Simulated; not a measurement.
# O9Al4, r2SCAN: a self-consistent calculation at fixed positions

Program: an electronic-structure code (development build), plane waves with its own PAW datasets. The cell is a known structure type with other elements put in, then strained and with its atoms displaced. It was generated, and needn't be a real material.

## Input

Lengths are in Å, energies in eV and positions fractional. Keys for the starting density, mixing and convergence are left out.

```yaml
crystal:
  lattice:
    - [-0.048892, 4.061258, 0.048134]
    - [-6.972665, -1.889109, 4.524035]
    - [1.503098, 0.037435, 4.623292]
  atoms:
    - { symbol: O, position: [0.739624, 0.559344, 0.908129] }
    - { symbol: O, position: [0.132665, 0.431467, 0.160933] }
    - { symbol: Al, position: [0.871192, 0.693131, 0.196753] }
    - { symbol: Al, position: [0.207704, 0.286868, 0.769325] }
    - { symbol: O, position: [0.017156, 0.834141, 0.656536] }
    - { symbol: O, position: [0.032125, 0.16375, 0.363908] }
    - { symbol: O, position: [0.570437, 0.106142, 0.626208] }
    - { symbol: O, position: [0.475168, 0.86887, 0.336831] }
    - { symbol: Al, position: [0.623711, 0.221336, 0.036579] }
    - { symbol: Al, position: [0.412835, 0.792497, 0.935845] }
    - { symbol: O, position: [0.61645, 0.406204, 0.536351] }
    - { symbol: O, position: [0.320087, 0.629416, 0.493256] }
    - { symbol: O, position: [0.037559, 0.981381, 0.033051] }
kpoints:
  mp_grid: { grid: [5, 3, 4], shift: [0.5, 0.0, 0.0] }
magnetization:
  spin_polarized: false
scf:
  occupations: { method: gaussian, width: 0.2724 }
  lower_state_search: "off"
hamiltonian:
  pseudopotentials: { kind: paw }
  xc: r2scan
basis:
  ecutwfc: 500
```

## Result

- Free energy: -7248.7157 eV per cell, -557.5935 eV per atom (its zero depends on the PAW datasets)
- Energy extrapolated to zero smearing: -7248.5085 eV per cell
- Valence electrons: 66
- k-points at the start of the run: 31
- Spin: not polarised

Electrons near each atom are the smooth valence density's integral over a sphere (radii in Å: O 0.95, Al 1.40). The spheres may overlap, only waves up to 11 Å⁻¹ are summed, and the values aren't ionic charges.

| Atom | Electrons |
|---|---|
| O 1 | 5.36 |
| O 2 | 5.26 |
| Al 3 | 1.85 |
| Al 4 | 1.99 |
| O 5 | 5.32 |
| O 6 | 5.27 |
| O 7 | 5.31 |
| O 8 | 5.32 |
| Al 9 | 1.67 |
| Al 10 | 1.75 |
| O 11 | 5.45 |
| O 12 | 5.31 |
| O 13 | 5.35 |

Long-wave Fourier components of the smooth valence density, as its integral over the cell times exp(-iG·r), in electrons:

| h k l | d, Å | Re | Im |
|---|---|---|---|
| 0 1 0 | 8.058 | 0.39 | 1.91 |
| 0 0 1 | 4.696 | -7.82 | -1.64 |
| 0 1 1 | 4.609 | -3.27 | 0.73 |
| 0 2 0 | 4.029 | 6.39 | 1.31 |
| 1 0 0 | 3.965 | 1.90 | -1.26 |
| 1 -1 0 | 3.908 | 1.41 | -1.20 |
| 0 1 -1 | 3.665 | 0.86 | 1.21 |
| 0 2 1 | 3.544 | 12.1 | 1.22 |
| 1 1 0 | 3.287 | 7.17 | -2.45 |
| 1 -2 0 | 3.192 | -1.41 | 1.17 |
| 1 0 1 | 3.140 | 2.36 | -1.31 |
| 1 -1 -1 | 3.091 | -8.14 | -4.07 |
| 1 0 -1 | 2.930 | 17.6 | 4.98 |
| 1 1 1 | 2.928 | -15.0 | 0.29 |

This state isn't known to be the ground state.
